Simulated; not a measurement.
# Pb2S4N4C4, r2SCAN: a self-consistent calculation at fixed positions

Program: an electronic-structure code (development build), plane waves with its own PAW datasets. The cell is disordered. It was generated, and needn't be a real material.

## Input

Lengths are in Å, energies in eV and positions fractional. Keys for the starting density, mixing and convergence are left out.

```yaml
crystal:
  lattice:
    - [5.934487, 0.115846, -0.047168]
    - [0.124036, 7.438813, 0.679683]
    - [-0.087131, 0.695364, 6.390205]
  atoms:
    - { symbol: Pb, position: [0.721082, 0.184355, 0.141627] }
    - { symbol: Pb, position: [0.571967, 0.699608, 0.49947] }
    - { symbol: S, position: [0.401192, 0.32021, 0.751938] }
    - { symbol: S, position: [0.079923, 0.549052, 0.498494] }
    - { symbol: S, position: [0.844059, 0.597611, 0.114288] }
    - { symbol: S, position: [0.321089, 0.56224, 0.074316] }
    - { symbol: "N", position: [0.971949, 0.246409, 0.738212] }
    - { symbol: "N", position: [0.000766, 0.757726, 0.760304] }
    - { symbol: "N", position: [0.560611, 0.824807, 0.903466] }
    - { symbol: "N", position: [0.410174, 0.111051, 0.479145] }
    - { symbol: C, position: [0.75571, 0.016887, 0.647611] }
    - { symbol: C, position: [0.070257, 0.969353, 0.437255] }
    - { symbol: C, position: [0.231114, 0.995468, 0.797187] }
    - { symbol: C, position: [0.200277, 0.226769, 0.171278] }
kpoints:
  mp_grid: { grid: [3, 3, 3], shift: [0.0, 0.5, 0.0] }
magnetization:
  spin_polarized: false
scf:
  occupations: { method: fermi_dirac, width: 0.1332 }
  lower_state_search: "off"
hamiltonian:
  pseudopotentials: { kind: paw }
  xc: r2scan
basis:
  ecutwfc: 500
```

## Result

- Free energy: -29968.2333 eV per cell, -2140.5881 eV per atom (its zero depends on the PAW datasets)
- Energy extrapolated to zero smearing: -29967.9457 eV per cell
- Valence electrons: 88
- k-points at the start of the run: 14
- Spin: not polarised

Electrons near each atom are the smooth valence density's integral over a sphere (radii in Å: Pb 1.40, S 1.32, N 1.02, C 1.06). The spheres may overlap, only waves up to 11 Å⁻¹ are summed, and the values aren't ionic charges.

| Atom | Electrons |
|---|---|
| Pb 1 | 11.71 |
| Pb 2 | 11.69 |
| S 3 | 4.87 |
| S 4 | 4.84 |
| S 5 | 4.88 |
| S 6 | 4.83 |
| N 7 | 4.17 |
| N 8 | 4.16 |
| N 9 | 4.21 |
| N 10 | 4.22 |
| C 11 | 2.93 |
| C 12 | 2.93 |
| C 13 | 2.85 |
| C 14 | 2.93 |

Long-wave Fourier components of the smooth valence density, as the integral over the cell of the density times exp(-iG·r), in electrons:

| h k l | d, Å | Re | Im |
|---|---|---|---|
| 0 1 0 | 7.317 | 2.10 | 0.25 |
| 0 0 1 | 6.299 | -4.41 | 3.11 |
| 1 0 0 | 5.930 | -5.87 | 6.17 |
| 0 1 1 | 5.326 | -7.60 | -5.78 |
| 1 1 0 | 4.700 | -2.46 | -0.23 |
| 1 -1 0 | 4.520 | 0.39 | 7.31 |
| 1 0 -1 | 4.377 | -3.31 | 1.13 |
| 0 1 -1 | 4.364 | 4.49 | -12.4 |
| 1 0 1 | 4.261 | 8.49 | 5.95 |
| 1 1 1 | 3.975 | 7.30 | 2.63 |
| 1 -1 -1 | 3.950 | -8.07 | -6.28 |
| 0 2 0 | 3.659 | -13.1 | -17.1 |
| 1 1 -1 | 3.588 | 4.27 | 9.89 |
| 0 2 1 | 3.478 | -15.5 | 1.63 |

This state isn't known to be the ground state.
